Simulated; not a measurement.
# DyTe, r2SCAN: a self-consistent calculation at fixed positions

Program: an electronic-structure code (development build), plane waves with its own PAW datasets. The cell is strained, with displaced atoms. It was generated, and needn't be a real material.

## Input

Lengths are in Å, energies in eV and positions fractional. Keys for the starting density, mixing and convergence are left out.

```yaml
crystal:
  lattice:
    - [0.000959, 3.142918, 3.142304]
    - [3.143173, 0.000131, 3.143132]
    - [3.142473, 3.143046, 0.000831]
  atoms:
    - { symbol: Dy, position: [0.98838, 0.988256, 0.024593] }
    - { symbol: Te, position: [0.480742, 0.510345, 0.501655] }
kpoints:
  mp_grid: { grid: [5, 5, 5], shift: [0.0, 0.0, 0.0] }
magnetization:
  spin_polarized: false
scf:
  occupations: { method: fermi_dirac, width: 0.0118 }
  lower_state_search: standard
hamiltonian:
  pseudopotentials: { kind: paw }
  xc: r2scan
basis:
  ecutwfc: 500
```

## Result

- Free energy: -17611.6758 eV per cell, -8805.8379 eV per atom (its zero depends on the PAW datasets)
- Energy extrapolated to zero smearing: -17611.6689 eV per cell
- Valence electrons: 36
- k-points at the start of the run: 63
- Spin: not polarised

Electrons near each atom are the smooth valence density's integral over a sphere (radii in Å: Dy 1.40, Te 1.40). The spheres may overlap, only waves up to 11 Å⁻¹ are summed, and the values aren't ionic charges.

| Atom | Electrons |
|---|---|
| Dy 1 | 17.83 |
| Te 2 | 14.32 |

Long-wave Fourier components of the smooth valence density, as its integral over the cell times exp(-iG·r), in electrons:

| h k l | d, Å | Re | Im |
|---|---|---|---|
| 1 1 1 | 3.629 | 3.29 | -0.61 |
| 0 1 0 | 3.629 | 3.26 | 1.77 |
| 0 0 1 | 3.628 | 3.11 | -2.09 |
| 1 0 0 | 3.628 | 3.32 | -0.29 |
| 1 0 1 | 3.143 | 22.8 | 0.02 |
| 0 1 1 | 3.142 | 22.8 | -1.79 |
| 1 1 0 | 3.142 | 22.7 | 2.46 |
| 1 2 1 | 2.223 | 16.6 | 0.52 |
| 1 1 2 | 2.222 | 16.5 | -1.35 |
| 2 1 1 | 2.222 | 16.5 | 1.77 |
| 0 1 -1 | 2.222 | 16.4 | 1.86 |
| 1 -1 0 | 2.222 | 16.5 | 1.25 |
| 1 0 -1 | 2.221 | 16.3 | 3.11 |
| 2 1 2 | 1.895 | 2.74 | -1.57 |

This state isn't known to be the ground state.
